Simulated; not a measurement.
# Cr4S4, PBE +U: a self-consistent calculation at fixed positions

Program: an electronic-structure code (development build), plane waves with its own PAW datasets. The cell is strained, with displaced atoms. It was generated, and needn't be a real material.

## Input

Lengths are in Å, energies in eV and positions fractional. Keys for the starting density, mixing and convergence are left out.

```yaml
crystal:
  lattice:
    - [5.163898, 2.949139, 0.025229]
    - [-1.711143, 2.931548, 0.000143]
    - [3.458453, 0.021157, 5.736016]
  atoms:
    - { symbol: Cr, position: [0.058188, 0.951075, 0.968049], spin: 3.0 }
    - { symbol: Cr, position: [0.513838, 0.483266, 0.978338], spin: 3.0 }
    - { symbol: Cr, position: [0.248251, 0.656651, 0.471353], spin: 3.0 }
    - { symbol: Cr, position: [0.748467, 0.22446, 0.490897], spin: 3.0 }
    - { symbol: S, position: [0.000222, 0.597964, 0.24551] }
    - { symbol: S, position: [0.515844, 0.096833, 0.244094] }
    - { symbol: S, position: [0.453262, 0.891473, 0.705236] }
    - { symbol: S, position: [0.932228, 0.428773, 0.773447] }
kpoints:
  mp_grid: { grid: [4, 6, 3], shift: [0.5, 0.5, 0.0] }
magnetization:
  spin_polarized: true
scf:
  occupations: { method: fermi_dirac }
hamiltonian:
  pseudopotentials: { kind: paw }
  xc: pbe
  hubbard:
    projectors: all-electron-ortho-atomic
    sites:
      - { species: Cr, l: d, u_eff: 4.93 }
      - { species: S, l: p, u_eff: 0.0 }
    v: [{ species: [Cr, S], l: [d, p], v: 1.13, r_cut: 2.611 }]
basis:
  ecutwfc: 420
```

## Result

- Free energy: -17113.2046 eV per cell, -2139.1506 eV per atom (its zero depends on the PAW datasets)
- Energy extrapolated to zero smearing: -17113.1766 eV per cell
- Valence electrons: 80
- k-points at the start of the run: 36
- Spin: collinear
- Total spin moment of the cell: about 16.0 μB

Electrons near each atom are the smooth valence density's integral over a sphere (radii in Å: Cr 1.40, S 1.32). The spheres may overlap, only waves up to 11 Å⁻¹ are summed, and the values aren't ionic charges. The spin moments are the program's own, from other spheres that don't overlap.

| Atom | Electrons | Spin moment, μB |
|---|---|---|
| Cr 1 | 13.71 | 3.27 |
| Cr 2 | 13.51 | 3.39 |
| Cr 3 | 13.59 | 3.26 |
| Cr 4 | 13.64 | 3.28 |
| S 5 | 5.71 | -0.08 |
| S 6 | 5.67 | -0.11 |
| S 7 | 5.80 | -0.08 |
| S 8 | 5.72 | -0.09 |

Long-wave Fourier components of the smooth valence density, as the integral over the cell of the density times exp(-iG·r), in electrons:

| h k l | d, Å | Re | Im |
|---|---|---|---|
| 0 0 1 | 5.723 | -0.45 | 0.98 |
| 1 0 1 | 5.295 | 0.03 | -2.16 |
| 1 0 0 | 5.258 | -0.93 | -2.21 |
| 0 1 0 | 3.254 | -4.67 | 1.04 |
| 0 1 -1 | 3.254 | 2.36 | 1.86 |
| 1 0 2 | 3.224 | 1.50 | 0.79 |
| 1 0 -1 | 3.199 | 1.18 | -2.72 |
| 2 0 1 | 2.973 | 31.9 | -4.04 |
| 1 -1 1 | 2.960 | 31.9 | -10.1 |
| 1 1 0 | 2.936 | 28.3 | 5.49 |
| 0 0 2 | 2.862 | 25.5 | 9.44 |
| 2 0 2 | 2.648 | -6.56 | -9.27 |
| 1 -1 2 | 2.634 | 7.24 | 2.71 |
| 2 0 0 | 2.629 | 4.82 | -5.31 |

A later search on this cell and these settings reached a state 25 meV per atom lower, so the state above isn't the ground state.
